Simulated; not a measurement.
# LaMg2Pb2, PBE: a self-consistent calculation at fixed positions

Program: an electronic-structure code (development build), plane waves with its own PAW datasets. The cell is a known structure type with other elements put in, at an estimated volume. It was generated, and needn't be a real material.

## Input

Lengths are in Å, energies in eV and positions fractional. Keys for the starting density, mixing and convergence are left out.

```yaml
crystal:
  lattice:
    - [4.751324, 0.0, 0.0]
    - [-2.375662, 4.114769, 0.0]
    - [0.0, 0.0, 7.696106]
  atoms:
    - { symbol: La, position: [0.0, 0.0, 0.0] }
    - { symbol: Mg, position: [0.3333, 0.6667, 0.6301] }
    - { symbol: Mg, position: [0.6667, 0.3333, 0.3699] }
    - { symbol: Pb, position: [0.3333, 0.6667, 0.2413] }
    - { symbol: Pb, position: [0.6667, 0.3333, 0.7587] }
kpoints:
  mp_grid: { grid: [5, 5, 3], shift: [0.0, 0.0, 0.5] }
magnetization:
  spin_polarized: false
scf:
  occupations: { method: fermi_dirac, width: 0.015 }
  lower_state_search: "off"
hamiltonian:
  pseudopotentials: { kind: paw }
  xc: pbe
basis:
  ecutwfc: 420
```

## Result

- Free energy: -33911.9445 eV per cell, -6782.3889 eV per atom (its zero depends on the PAW datasets)
- Energy extrapolated to zero smearing: -33911.9433 eV per cell
- Valence electrons: 59
- k-points at the start of the run: 24
- Spin: not polarised

Electrons near each atom are the smooth valence density's integral over a sphere (radii in Å: La 1.40, Mg 1.40, Pb 1.40). The spheres may overlap, only waves up to 11 Å⁻¹ are summed, and the values aren't ionic charges.

| Atom | Electrons |
|---|---|
| La 1 | 8.17 |
| Mg 2 | 8.87 |
| Mg 3 | 8.87 |
| Pb 4 | 12.22 |
| Pb 5 | 12.22 |

Long-wave Fourier components of the smooth valence density, as its integral over the cell times exp(-iG·r), in electrons:

| h k l | d, Å | Re | Im |
|---|---|---|---|
| 0 0 1 | 7.696 | -2.16 | 0.00 |
| 0 1 0 | 4.115 | -11.8 | 0.00 |
| 1 0 0 | 4.115 | -11.8 | 0.00 |
| 1 -1 0 | 4.115 | -11.8 | 0.00 |
| 0 0 2 | 3.848 | -14.0 | 0.00 |
| 0 1 1 | 3.629 | 15.8 | 0.00 |
| 0 1 -1 | 3.629 | 4.08 | 0.00 |
| 1 0 1 | 3.629 | 4.08 | 0.00 |
| 1 0 -1 | 3.629 | 15.8 | 0.00 |
| 1 -1 1 | 3.629 | 15.8 | 0.00 |
| 1 -1 -1 | 3.629 | 4.08 | 0.00 |
| 0 1 2 | 2.811 | 24.1 | 0.00 |
| 0 1 -2 | 2.811 | -2.27 | 0.00 |
| 1 0 2 | 2.811 | -2.27 | 0.00 |

This state isn't known to be the ground state.
